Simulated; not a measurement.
# Pb2LaAg3, PBE: a self-consistent calculation at fixed positions

Program: an electronic-structure code (development build), plane waves with its own PAW datasets. The cell is a known structure type with other elements put in, then strained and with its atoms displaced. It was generated, and needn't be a real material.

## Input

Lengths are in Å, energies in eV and positions fractional. Keys for the starting density, mixing and convergence are left out.

```yaml
crystal:
  lattice:
    - [2.982044, 5.163195, -0.033985]
    - [-2.977504, 5.160574, -0.025184]
    - [-0.00715, -0.027753, 4.824824]
  atoms:
    - { symbol: Pb, position: [0.326279, 0.352514, 0.020687] }
    - { symbol: Pb, position: [0.683585, 0.649246, 0.001227] }
    - { symbol: La, position: [0.017924, 0.982934, 0.947425] }
    - { symbol: Ag, position: [0.472659, 0.502577, 0.51424] }
    - { symbol: Ag, position: [0.478673, 0.015144, 0.508709] }
    - { symbol: Ag, position: [0.989319, 0.478683, 0.480085] }
kpoints:
  mp_grid: { grid: [4, 4, 4], shift: [0.0, 0.5, 0.0] }
magnetization:
  spin_polarized: false
scf:
  occupations: { method: fermi_dirac }
  lower_state_search: "off"
hamiltonian:
  pseudopotentials: { kind: paw }
  xc: pbe
basis:
  ecutwfc: 420
```

## Result

- Free energy: -52834.7909 eV per cell, -8805.7985 eV per atom (its zero depends on the PAW datasets)
- Energy extrapolated to zero smearing: -52834.7244 eV per cell
- Valence electrons: 96
- k-points at the start of the run: 32
- Spin: not polarised

Electrons near each atom are the smooth valence density's integral over a sphere (radii in Å: Pb 1.40, La 1.40, Ag 1.40). The spheres may overlap, only waves up to 11 Å⁻¹ are summed, and the values aren't ionic charges.

| Atom | Electrons |
|---|---|
| Pb 1 | 12.16 |
| Pb 2 | 12.13 |
| La 3 | 8.14 |
| Ag 4 | 18.08 |
| Ag 5 | 18.04 |
| Ag 6 | 18.09 |

Long-wave Fourier components of the smooth valence density, as its integral over the cell times exp(-iG·r), in electrons:

| h k l | d, Å | Re | Im |
|---|---|---|---|
| 1 0 0 | 5.163 | -18.2 | -4.45 |
| 1 1 0 | 5.162 | -19.1 | -1.05 |
| 0 1 0 | 5.159 | -22.1 | -2.60 |
| 0 0 1 | 4.825 | -20.0 | 1.12 |
| 1 1 -1 | 3.545 | 10.1 | -2.98 |
| 1 0 -1 | 3.540 | 11.3 | 4.66 |
| 0 1 -1 | 3.530 | 9.37 | 0.04 |
| 0 1 1 | 3.518 | 6.95 | 7.17 |
| 1 0 1 | 3.511 | 10.6 | 1.49 |
| 1 1 1 | 3.505 | 10.9 | 5.67 |
| 2 1 0 | 2.981 | 7.00 | -6.69 |
| 1 -1 0 | 2.980 | 5.82 | -0.88 |
| 1 2 0 | 2.979 | 5.26 | 2.86 |
| 2 0 0 | 2.582 | 27.3 | 8.04 |

This state isn't known to be the ground state.
